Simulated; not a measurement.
# ReTi, PBEsol +U with spin-orbit coupling: a self-consistent calculation at fixed positions

Program: an electronic-structure code (development build), plane waves with its own PAW datasets. The cell matches entry 1523516 of the Crystallography Open Database, at 1.035 times its volume per atom.

## Input

Lengths are in Å, energies in eV and positions fractional. Keys for the starting density, mixing and convergence are left out.

```yaml
crystal:
  lattice:
    - [3.153591, 0.0, 0.0]
    - [0.0, 3.153591, 0.0]
    - [0.0, 0.0, 3.153591]
  atoms:
    - { symbol: Re, position: [0.0, 0.0, 0.0] }
    - { symbol: Ti, position: [0.5, 0.5, 0.5] }
kpoints:
  mp_grid: { grid: [6, 6, 6], shift: [0.0, 0.0, 0.0] }
magnetization:
  noncollinear: true
  spin_orbit: true
scf:
  occupations: { method: fermi_dirac }
hamiltonian:
  pseudopotentials: { kind: paw_fr }
  xc: pbesol
  hubbard:
    projectors: all-electron-ortho-atomic
    sites: [{ species: Re, l: d, u_eff: 3.96 }]
basis:
  ecutwfc: 420
```

## Result

- Free energy: -13233.8594 eV per cell, -6616.9297 eV per atom (its zero depends on the PAW datasets)
- Energy extrapolated to zero smearing: -13233.8378 eV per cell
- Valence electrons: 27
- k-points at the start of the run: 20
- Spin: spinor wavefunctions, with every site's spin moment under 0.01 μB

Electrons near each atom are the smooth valence density's integral over a sphere (radii in Å: Re 1.40, Ti 1.40). The spheres may overlap, only waves up to 11 Å⁻¹ are summed, and the values aren't ionic charges.

| Atom | Electrons |
|---|---|
| Re 1 | 13.71 |
| Ti 2 | 11.19 |

Eigenvalues of the Hubbard occupation matrices (spin and orbital together):

- Re 1 5d: 0.49 0.49 0.49 0.49 0.55 0.55 0.78 0.78 0.78 0.78

Long-wave Fourier components of the smooth valence density, as its integral over the cell times exp(-iG·r), in electrons:

| h k l | d, Å | Re | Im |
|---|---|---|---|
| 0 0 1 | 3.154 | 1.11 | 0.00 |
| 0 1 0 | 3.154 | 1.11 | 0.00 |
| 1 0 0 | 3.154 | 1.11 | 0.00 |
| 0 1 1 | 2.230 | 10.9 | 0.00 |
| 0 1 -1 | 2.230 | 10.9 | 0.00 |
| 1 0 1 | 2.230 | 10.9 | 0.00 |
| 1 0 -1 | 2.230 | 10.9 | 0.00 |
| 1 1 0 | 2.230 | 10.9 | 0.00 |
| 1 -1 0 | 2.230 | 10.9 | 0.00 |
| 1 1 1 | 1.821 | -0.45 | 0.00 |
| 1 1 -1 | 1.821 | -0.45 | 0.00 |
| 1 -1 1 | 1.821 | -0.45 | 0.00 |
| 1 -1 -1 | 1.821 | -0.45 | 0.00 |
| 0 0 2 | 1.577 | 5.85 | 0.00 |

This state isn't known to be the ground state.
